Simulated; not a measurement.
# Cu4Zn2, a composed functional: a self-consistent calculation at fixed positions

Program: an electronic-structure code (development build), plane waves with its own PAW datasets. The cell is a known structure type with other elements put in, then strained and with its atoms displaced. It was generated, and needn't be a real material.

## Input

Lengths are in Å, energies in eV and positions fractional. Keys for the starting density, mixing and convergence are left out.

```yaml
crystal:
  lattice:
    - [0.008193, 3.393307, 3.291733]
    - [3.378264, -0.026684, 3.32661]
    - [3.535319, 3.585239, -0.183738]
  atoms:
    - { symbol: Cu, position: [0.997524, 0.975483, 0.00637] }
    - { symbol: Cu, position: [0.51104, 0.972176, 0.067103] }
    - { symbol: Cu, position: [0.982335, 0.07423, 0.512432] }
    - { symbol: Cu, position: [0.001902, 0.525354, 0.000235] }
    - { symbol: Zn, position: [0.334106, 0.368208, 0.390911] }
    - { symbol: Zn, position: [0.625231, 0.561025, 0.604719] }
kpoints:
  mp_grid: { grid: [5, 5, 4], shift: [0.5, 0.5, 0.5] }
magnetization:
  spin_polarized: false
scf:
  occupations: { method: gaussian, width: 0.0148 }
  lower_state_search: "off"
hamiltonian:
  pseudopotentials: { kind: paw }
  xc: { exchange: r2scan, correlation: pbesol }
basis:
  ecutwfc: 500
```

## Result

- Free energy: -33203.4159 eV per cell, -5533.9027 eV per atom (its zero depends on the PAW datasets)
- Energy extrapolated to zero smearing: -33203.4159 eV per cell
- Valence electrons: 100
- k-points at the start of the run: 50
- Spin: not polarised

Electrons near each atom are the smooth valence density's integral over a sphere (radii in Å: Cu 1.40, Zn 1.40). The spheres may overlap, only waves up to 11 Å⁻¹ are summed, and the values aren't ionic charges.

| Atom | Electrons |
|---|---|
| Cu 1 | 18.95 |
| Cu 2 | 18.92 |
| Cu 3 | 18.90 |
| Cu 4 | 18.95 |
| Zn 5 | 11.20 |
| Zn 6 | 11.34 |

Long-wave Fourier components of the smooth valence density, as its integral over the cell times exp(-iG·r), in electrons:

| h k l | d, Å | Re | Im |
|---|---|---|---|
| 0 0 1 | 4.190 | 16.1 | -6.35 |
| 0 1 0 | 3.945 | 15.0 | -2.91 |
| 1 1 1 | 3.902 | -19.5 | 20.6 |
| 1 0 0 | 3.894 | 20.6 | 1.48 |
| 1 0 1 | 3.494 | 1.56 | 6.21 |
| 0 1 1 | 3.447 | 7.00 | 9.74 |
| 1 1 0 | 3.394 | -0.04 | -1.44 |
| 0 1 -1 | 2.513 | 13.4 | 20.3 |
| 1 1 2 | 2.512 | -11.6 | 0.57 |
| 1 0 -1 | 2.470 | 15.5 | -4.76 |
| 1 -1 0 | 2.400 | 12.2 | 5.18 |
| 1 2 1 | 2.370 | -7.59 | 3.69 |
| 2 1 1 | 2.363 | -13.0 | -3.36 |
| 1 0 2 | 2.173 | 37.5 | 9.43 |

This state isn't known to be the ground state.
